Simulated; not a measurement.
# Li4F8Cs4, PBE: a self-consistent calculation at fixed positions

Program: an electronic-structure code (development build), plane waves with its own PAW datasets. The cell is a slab in vacuum. It was generated, and needn't be a real material.

## Input

Lengths are in Å, energies in eV and positions fractional. Keys for the starting density, mixing and convergence are left out.

```yaml
crystal:
  lattice:
    - [5.892154, 0.0, 0.0]
    - [2.945964, 5.638606, 0.0]
    - [0.0, 0.0, 18.908321]
  atoms:
    - { symbol: Li, position: [0.494345, 0.633103, 0.397149] }
    - { symbol: Li, position: [0.992286, 0.632536, 0.064951] }
    - { symbol: Li, position: [0.676824, 0.372475, 0.270846] }
    - { symbol: Li, position: [0.073096, 0.376872, 0.188405] }
    - { symbol: F, position: [0.696332, 0.63778, 0.020923] }
    - { symbol: F, position: [0.388996, 0.369167, 0.228219] }
    - { symbol: Cs, position: [0.701987, 0.189314, 0.096956] }
    - { symbol: Cs, position: [0.245212, 0.185886, 0.365237] }
    - { symbol: Cs, position: [0.360368, 0.808256, 0.15461] }
    - { symbol: Cs, position: [0.949191, 0.815999, 0.305768] }
    - { symbol: F, position: [0.106279, 0.777601, 0.019475] }
    - { symbol: F, position: [0.958085, 0.250898, 0.229384] }
    - { symbol: F, position: [0.696248, 0.264003, 0.372583] }
    - { symbol: F, position: [0.166989, 0.286727, 0.089512] }
    - { symbol: F, position: [0.490989, 0.715169, 0.302037] }
    - { symbol: F, position: [0.899044, 0.719702, 0.162848] }
kpoints:
  mp_grid: { grid: [4, 3, 1], shift: [0.0, 0.0, 0.0] }
magnetization:
  spin_polarized: false
scf:
  occupations: { method: fermi_dirac }
  lower_state_search: "off"
hamiltonian:
  pseudopotentials: { kind: paw }
  xc: pbe
basis:
  ecutwfc: 420
```

## Result

- Free energy: -29983.6085 eV per cell, -1873.9755 eV per atom (its zero depends on the PAW datasets)
- Energy extrapolated to zero smearing: -29983.4967 eV per cell
- Valence electrons: 104
- k-points at the start of the run: 7
- Spin: not polarised

Electrons near each atom are the smooth valence density's integral over a sphere (radii in Å: Li 1.40, F 0.96, Cs 1.40). The spheres may overlap, only waves up to 11 Å⁻¹ are summed, and the values aren't ionic charges.

| Atom | Electrons |
|---|---|
| Li 1 | 2.85 |
| Li 2 | 4.60 |
| Li 3 | 4.30 |
| Li 4 | 5.40 |
| F 5 | 6.56 |
| F 6 | 6.70 |
| Cs 7 | 6.71 |
| Cs 8 | 6.70 |
| Cs 9 | 6.72 |
| Cs 10 | 6.71 |
| F 11 | 6.64 |
| F 12 | 6.80 |
| F 13 | 6.68 |
| F 14 | 6.68 |
| F 15 | 6.70 |
| F 16 | 6.70 |

Long-wave Fourier components of the smooth valence density, as its integral over the cell times exp(-iG·r), in electrons:

| h k l | d, Å | Re | Im |
|---|---|---|---|
| 0 0 1 | 18.908 | 23.0 | -72.1 |
| 0 0 2 | 9.454 | -14.8 | -10.9 |
| 0 0 3 | 6.303 | 14.0 | -10.2 |
| 0 1 0 | 5.639 | -9.61 | 0.14 |
| 0 1 1 | 5.404 | -10.4 | 17.0 |
| 0 1 -1 | 5.404 | 0.64 | 4.60 |
| 1 0 0 | 5.222 | 5.59 | 1.71 |
| 1 1 0 | 5.222 | 3.36 | -2.64 |
| 1 0 1 | 5.034 | 11.8 | -2.47 |
| 1 0 -1 | 5.034 | 11.5 | 1.18 |
| 1 1 1 | 5.034 | -8.56 | -0.22 |
| 1 1 -1 | 5.034 | -4.25 | 5.66 |
| 0 1 2 | 4.843 | 4.90 | 12.0 |
| 0 1 -2 | 4.843 | -1.53 | 5.46 |

This state isn't known to be the ground state.
